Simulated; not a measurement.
# O4Gd2Bi2, PBE +U: a self-consistent calculation at fixed positions

Program: an electronic-structure code (development build), plane waves with its own PAW datasets. The cell is a known structure type with other elements put in, then strained and with its atoms displaced. It was generated, and needn't be a real material.

## Input

Lengths are in Å, energies in eV and positions fractional. Keys for the starting density, mixing and convergence are left out.

```yaml
crystal:
  lattice:
    - [3.646647, 0.119741, -0.009524]
    - [0.119741, 3.729388, -0.0565]
    - [-0.022423, -0.13302, 9.070552]
  atoms:
    - { symbol: O, position: [0.538062, 0.981432, 0.842034] }
    - { symbol: O, position: [0.984132, 0.503606, 0.852471] }
    - { symbol: O, position: [0.536715, 0.988583, 0.141053] }
    - { symbol: O, position: [0.940902, 0.523418, 0.164732] }
    - { symbol: Gd, position: [0.986216, 0.969805, 0.503492], spin: 7.0 }
    - { symbol: Gd, position: [0.99222, 0.983186, 0.004249], spin: -7.0 }
    - { symbol: Bi, position: [0.485983, 0.475231, 0.701957] }
    - { symbol: Bi, position: [0.559332, 0.457434, 0.252449] }
kpoints:
  mp_grid: { grid: [5, 5, 2], shift: [0.5, 0.5, 0.5] }
magnetization:
  spin_polarized: true
scf:
  occupations: { method: methfessel_paxton, width: 0.1558 }
hamiltonian:
  pseudopotentials: { kind: paw }
  xc: pbe
  hubbard:
    projectors: all-electron-ortho-atomic
    sites:
      - { species: Gd, l: f, u_eff: 4.43 }
      - { species: O, l: p, u_eff: 3.04 }
basis:
  ecutwfc: 420
```

## Result

- Free energy: -45717.1081 eV per cell, -5714.6385 eV per atom (its zero depends on the PAW datasets)
- Energy extrapolated to zero smearing: -45717.1096 eV per cell
- Valence electrons: 90
- k-points at the start of the run: 25
- Spin: collinear
- Total spin moment of the cell: about 0.8 μB

Electrons near each atom are the smooth valence density's integral over a sphere (radii in Å: O 0.95, Gd 1.40, Bi 1.40). The spheres may overlap, only waves up to 11 Å⁻¹ are summed, and the values aren't ionic charges. The spin moments are the program's own, from other spheres that don't overlap.

| Atom | Electrons | Spin moment, μB |
|---|---|---|
| O 1 | 5.75 | 0.01 |
| O 2 | 5.75 | 0.01 |
| O 3 | 5.94 | 0.04 |
| O 4 | 6.19 | 0.03 |
| Gd 5 | 15.86 | 7.29 |
| Gd 6 | 16.06 | -6.72 |
| Bi 7 | 12.88 | -0.01 |
| Bi 8 | 14.06 | 0.01 |

Long-wave Fourier components of the smooth valence density, as its integral over the cell times exp(-iG·r), in electrons:

| h k l | d, Å | Re | Im |
|---|---|---|---|
| 0 0 1 | 9.067 | 9.06 | -0.58 |
| 0 0 2 | 4.534 | 0.27 | -6.98 |
| 0 1 0 | 3.722 | 5.61 | 1.38 |
| 1 0 0 | 3.641 | 5.89 | 8.81 |
| 0 1 -1 | 3.480 | 4.27 | -0.20 |
| 0 1 1 | 3.408 | 2.73 | 1.18 |
| 1 0 -1 | 3.383 | -2.24 | 2.73 |
| 1 0 1 | 3.374 | 7.59 | 1.77 |
| 0 0 3 | 3.022 | -10.8 | 3.11 |
| 0 1 -2 | 2.920 | 34.5 | 3.00 |
| 1 0 -2 | 2.844 | 31.6 | -6.03 |
| 0 1 2 | 2.836 | 33.4 | 7.42 |
| 1 0 2 | 2.834 | 32.7 | 1.59 |
| 1 1 0 | 2.691 | 15.1 | 4.87 |

This state isn't known to be the ground state.
